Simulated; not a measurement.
# AuI, PBE: a self-consistent calculation at fixed positions

Program: an electronic-structure code (development build), plane waves with its own PAW datasets. The cell is a known structure type with other elements put in, at an estimated volume. It was generated, and needn't be a real material.

## Input

Lengths are in Å, energies in eV and positions fractional. Keys for the starting density, mixing and convergence are left out.

```yaml
crystal:
  lattice:
    - [0.0, 3.123241, 3.123241]
    - [3.123241, 0.0, 3.123241]
    - [3.123241, 3.123241, 0.0]
  atoms:
    - { symbol: Au, position: [0.0, 0.0, 0.0] }
    - { symbol: I, position: [0.5, 0.5, 0.5] }
kpoints:
  mp_grid: { grid: [5, 5, 5], shift: [0.0, 0.0, 0.0] }
magnetization:
  spin_polarized: false
scf:
  occupations: { method: fermi_dirac }
  lower_state_search: "off"
hamiltonian:
  pseudopotentials: { kind: paw }
  xc: pbe
basis:
  ecutwfc: 420
```

## Result

- Free energy: -20661.8256 eV per cell, -10330.9128 eV per atom (its zero depends on the PAW datasets)
- Energy extrapolated to zero smearing: -20661.8062 eV per cell
- Valence electrons: 36
- k-points at the start of the run: 10
- Spin: not polarised

Electrons near each atom are the smooth valence density's integral over a sphere (radii in Å: Au 1.40, I 1.40). The spheres may overlap, only waves up to 11 Å⁻¹ are summed, and the values aren't ionic charges.

| Atom | Electrons |
|---|---|
| Au 1 | 17.60 |
| I 2 | 14.97 |

Long-wave Fourier components of the smooth valence density, as the integral over the cell of the density times exp(-iG·r), in electrons:

| h k l | d, Å | Re | Im |
|---|---|---|---|
| 0 0 1 | 3.606 | 1.89 | 0.00 |
| 0 1 0 | 3.606 | 1.89 | 0.00 |
| 1 0 0 | 3.606 | 1.89 | 0.00 |
| 1 1 1 | 3.606 | 1.89 | 0.00 |
| 0 1 1 | 3.123 | 22.5 | 0.00 |
| 1 0 1 | 3.123 | 22.5 | 0.00 |
| 1 1 0 | 3.123 | 22.5 | 0.00 |
| 1 2 1 | 2.208 | 15.6 | 0.00 |
| 2 1 1 | 2.208 | 15.6 | 0.00 |
| 0 1 -1 | 2.208 | 15.6 | 0.00 |
| 1 0 -1 | 2.208 | 15.6 | 0.00 |
| 1 1 2 | 2.208 | 15.6 | 0.00 |
| 1 -1 0 | 2.208 | 15.6 | 0.00 |
| 0 1 2 | 1.883 | 0.44 | 0.00 |

This state isn't known to be the ground state.
